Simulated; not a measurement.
# Cd6As6Br, a composed functional: a self-consistent calculation at fixed positions

Program: an electronic-structure code (development build), plane waves with its own PAW datasets. The system is an isolated atom, molecule or cluster in a periodic box.

## Input

Lengths are in Å, energies in eV and positions fractional. Keys for the starting density, mixing and convergence are left out.

```yaml
crystal:
  lattice:
    - [16.008014, 0.0, 0.0]
    - [0.0, 16.615806, 0.0]
    - [0.0, 0.0, 17.361673]
  atoms:
    - { symbol: Cd, position: [0.335792071, 0.569172138, 0.589299484] }
    - { symbol: As, position: [0.427264391, 0.57649092, 0.717068646] }
    - { symbol: Br, position: [0.519538071, 0.504329185, 0.509144713] }
    - { symbol: Cd, position: [0.569780596, 0.407706922, 0.644629549] }
    - { symbol: Cd, position: [0.4123511, 0.295631865, 0.513373186] }
    - { symbol: As, position: [0.311812091, 0.401561164, 0.578775077] }
    - { symbol: Cd, position: [0.647678738, 0.704368135, 0.51457838] }
    - { symbol: Cd, position: [0.693143594, 0.48820482, 0.446504987] }
    - { symbol: As, position: [0.669162904, 0.319305415, 0.442857169] }
    - { symbol: As, position: [0.306856406, 0.612213268, 0.447039092] }
    - { symbol: Cd, position: [0.422845889, 0.586872348, 0.350319187] }
    - { symbol: As, position: [0.546604121, 0.696285281, 0.388194364] }
    - { symbol: As, position: [0.528248932, 0.469739025, 0.282931354] }
kpoints:
  mp_grid: { grid: [1, 1, 1], shift: [0.0, 0.0, 0.0] }
magnetization:
  spin_polarized: true
scf:
  occupations: { method: fermi_dirac, width: 0.0584 }
hamiltonian:
  pseudopotentials: { kind: paw }
  xc: { exchange: r2scan, correlation: pbe }
basis:
  ecutwfc: 500
```

## Result

- Free energy: -81566.4336 eV per cell, -6274.3410 eV per atom (its zero depends on the PAW datasets)
- Energy extrapolated to zero smearing: -81566.3869 eV per cell
- Valence electrons: 217
- k-points at the start of the run: 1
- Spin: collinear

Electrons near each atom are the smooth valence density's integral over a sphere (radii in Å: Cd 1.40, As 1.40, Br 1.40). The spheres may overlap, only waves up to 11 Å⁻¹ are summed, and the values aren't ionic charges. The spin moments are the program's own, from other spheres that don't overlap.

| Atom | Electrons | Spin moment, μB |
|---|---|---|
| Cd 1 | 18.66 | 0.01 |
| As 2 | 13.64 | 0.96 |
| Br 3 | 6.05 | 0.02 |
| Cd 4 | 18.53 | 0.02 |
| Cd 5 | 18.57 | 0.12 |
| As 6 | 13.70 | 0.95 |
| Cd 7 | 18.56 | 0.13 |
| Cd 8 | 18.51 | -0.05 |
| As 9 | 13.56 | -1.19 |
| As 10 | 13.83 | -0.55 |
| Cd 11 | 18.66 | 0.00 |
| As 12 | 13.68 | 1.02 |
| As 13 | 13.59 | 1.12 |

Long-wave Fourier components of the smooth valence density, as its integral over the cell times exp(-iG·r), in electrons:

| h k l | d, Å | Re | Im |
|---|---|---|---|
| 0 0 1 | 17.362 | -163 | -5.13 |
| 0 1 0 | 16.616 | -151 | 12.0 |
| 1 0 0 | 16.008 | -147 | -7.19 |
| 0 1 1 | 12.004 | 120 | -4.68 |
| 0 1 -1 | 12.004 | 92.8 | -6.43 |
| 1 0 1 | 11.769 | 121 | 7.39 |
| 1 0 -1 | 11.769 | 84.4 | -4.38 |
| 1 1 0 | 11.528 | 106 | 4.67 |
| 1 -1 0 | 11.528 | 96.1 | 21.8 |
| 1 1 1 | 9.604 | -89.9 | -11.6 |
| 1 1 -1 | 9.604 | -35.4 | 2.08 |
| 1 -1 1 | 9.604 | -67.8 | -7.96 |
| 1 -1 -1 | 9.604 | -64.1 | -13.1 |
| 0 0 2 | 8.681 | 61.9 | 7.42 |

This state isn't known to be the ground state.
